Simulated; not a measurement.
# CN, PBE: a self-consistent calculation at fixed positions

Program: an electronic-structure code (development build), plane waves with its own PAW datasets. The system is an isolated atom, molecule or cluster in a periodic box.

## Input

Lengths are in Å, energies in eV and positions fractional. Keys for the starting density, mixing and convergence are left out.

```yaml
crystal:
  lattice:
    - [12.229123, 0.0, 0.0]
    - [0.0, 12.229123, 0.0]
    - [0.0, 0.0, 12.229123]
  atoms:
    - { symbol: C, position: [0.5, 0.5, 0.43674683], spin: 0.5 }
    - { symbol: "N", position: [0.5, 0.5, 0.56325317], spin: 0.5 }
kpoints:
  mp_grid: { grid: [1, 1, 1], shift: [0.0, 0.0, 0.0] }
magnetization:
  spin_polarized: true
scf:
  occupations: { method: fermi_dirac }
hamiltonian:
  pseudopotentials: { kind: paw }
  xc: pbe
basis:
  ecutwfc: 420
```

## Result

- Free energy: -627.2578 eV per cell, -313.6289 eV per atom (its zero depends on the PAW datasets)
- Energy extrapolated to zero smearing: -627.2183 eV per cell
- Valence electrons: 9
- k-points at the start of the run: 1 (the crystal's symmetry wasn't imposed)
- Spin: collinear
- Total spin moment of the cell: about 1.0 μB

Electrons near each atom are the smooth valence density's integral over a sphere (radii in Å: C 1.06, N 1.02). The spheres may overlap, only waves up to 11 Å⁻¹ are summed, and the values aren't ionic charges. The spin moments are the program's own, from other spheres that don't overlap.

| Atom | Electrons | Spin moment, μB |
|---|---|---|
| C 1 | 3.26 | 0.07 |
| N 2 | 4.41 | 0.43 |

Long-wave Fourier components of the smooth valence density, as its integral over the cell times exp(-iG·r), in electrons:

| h k l | d, Å | Re | Im |
|---|---|---|---|
| 0 0 1 | 12.229 | -7.97 | 0.44 |
| 0 1 0 | 12.229 | -8.70 | 0.00 |
| 1 0 0 | 12.229 | -8.70 | 0.00 |
| 0 1 1 | 8.647 | 7.70 | -0.44 |
| 0 1 -1 | 8.647 | 7.70 | 0.44 |
| 1 0 1 | 8.647 | 7.70 | -0.44 |
| 1 0 -1 | 8.647 | 7.70 | 0.44 |
| 1 1 0 | 8.647 | 8.38 | 0.00 |
| 1 -1 0 | 8.647 | 8.45 | 0.00 |
| 1 1 1 | 7.061 | -7.42 | 0.43 |
| 1 1 -1 | 7.061 | -7.42 | -0.43 |
| 1 -1 1 | 7.061 | -7.49 | 0.43 |
| 1 -1 -1 | 7.061 | -7.49 | -0.43 |
| 0 0 2 | 6.115 | 5.36 | -0.83 |

This state isn't known to be the ground state.
